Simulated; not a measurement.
# Ge2Li5, PBE: a self-consistent calculation at fixed positions

Program: an electronic-structure code (development build), plane waves with its own PAW datasets. The cell is a known structure type with other elements put in, then strained and with its atoms displaced. It was generated, and needn't be a real material.

## Input

Lengths are in Å, energies in eV and positions fractional. Keys for the starting density, mixing and convergence are left out.

```yaml
crystal:
  lattice:
    - [2.502265, 4.115209, 0.115196]
    - [-2.220468, 3.952513, -0.019587]
    - [0.094024, -2.612264, 6.035082]
  atoms:
    - { symbol: Ge, position: [0.069455, 0.050091, 0.229319] }
    - { symbol: Ge, position: [0.980218, 0.93361, 0.805539] }
    - { symbol: Li, position: [0.515578, 0.504323, 0.470208] }
    - { symbol: Li, position: [0.222509, 0.229422, 0.635177] }
    - { symbol: Li, position: [0.741719, 0.840369, 0.374606] }
    - { symbol: Li, position: [0.361751, 0.341513, 0.053239] }
    - { symbol: Li, position: [0.657848, 0.65053, 0.922032] }
kpoints:
  mp_grid: { grid: [4, 5, 3], shift: [0.0, 0.5, 0.0] }
magnetization:
  spin_polarized: false
scf:
  occupations: { method: fermi_dirac }
  lower_state_search: "off"
hamiltonian:
  pseudopotentials: { kind: paw }
  xc: pbe
basis:
  ecutwfc: 420
```

## Result

- Free energy: -9615.5560 eV per cell, -1373.6509 eV per atom (its zero depends on the PAW datasets)
- Energy extrapolated to zero smearing: -9615.5366 eV per cell
- Valence electrons: 43
- k-points at the start of the run: 31
- Spin: not polarised

Electrons near each atom are the smooth valence density's integral over a sphere (radii in Å: Ge 1.40, Li 1.40). The spheres may overlap, only waves up to 11 Å⁻¹ are summed, and the values aren't ionic charges.

| Atom | Electrons |
|---|---|
| Ge 1 | 12.85 |
| Ge 2 | 12.84 |
| Li 3 | 2.57 |
| Li 4 | 2.78 |
| Li 5 | 2.71 |
| Li 6 | 2.65 |
| Li 7 | 2.62 |

Long-wave Fourier components of the smooth valence density, as its integral over the cell times exp(-iG·r), in electrons:

| h k l | d, Å | Re | Im |
|---|---|---|---|
| 0 0 1 | 6.058 | 4.59 | -0.65 |
| 1 0 0 | 4.141 | 17.0 | -3.00 |
| 1 1 -1 | 3.913 | 13.7 | 0.98 |
| 0 1 0 | 3.828 | 17.4 | 0.72 |
| 1 0 -1 | 3.717 | 8.62 | -1.41 |
| 1 1 0 | 3.711 | 14.1 | -1.61 |
| 0 1 -1 | 3.673 | 9.58 | 2.28 |
| 1 0 1 | 3.182 | 0.36 | 0.56 |
| 0 0 2 | 3.029 | -13.1 | 4.88 |
| 1 1 -2 | 2.982 | -8.34 | -1.27 |
| 0 1 1 | 2.925 | -2.14 | -0.30 |
| 1 1 1 | 2.727 | -5.28 | 0.98 |
| 0 1 -2 | 2.727 | -9.33 | -3.17 |
| 1 0 -2 | 2.664 | -10.5 | 0.41 |

This state isn't known to be the ground state.
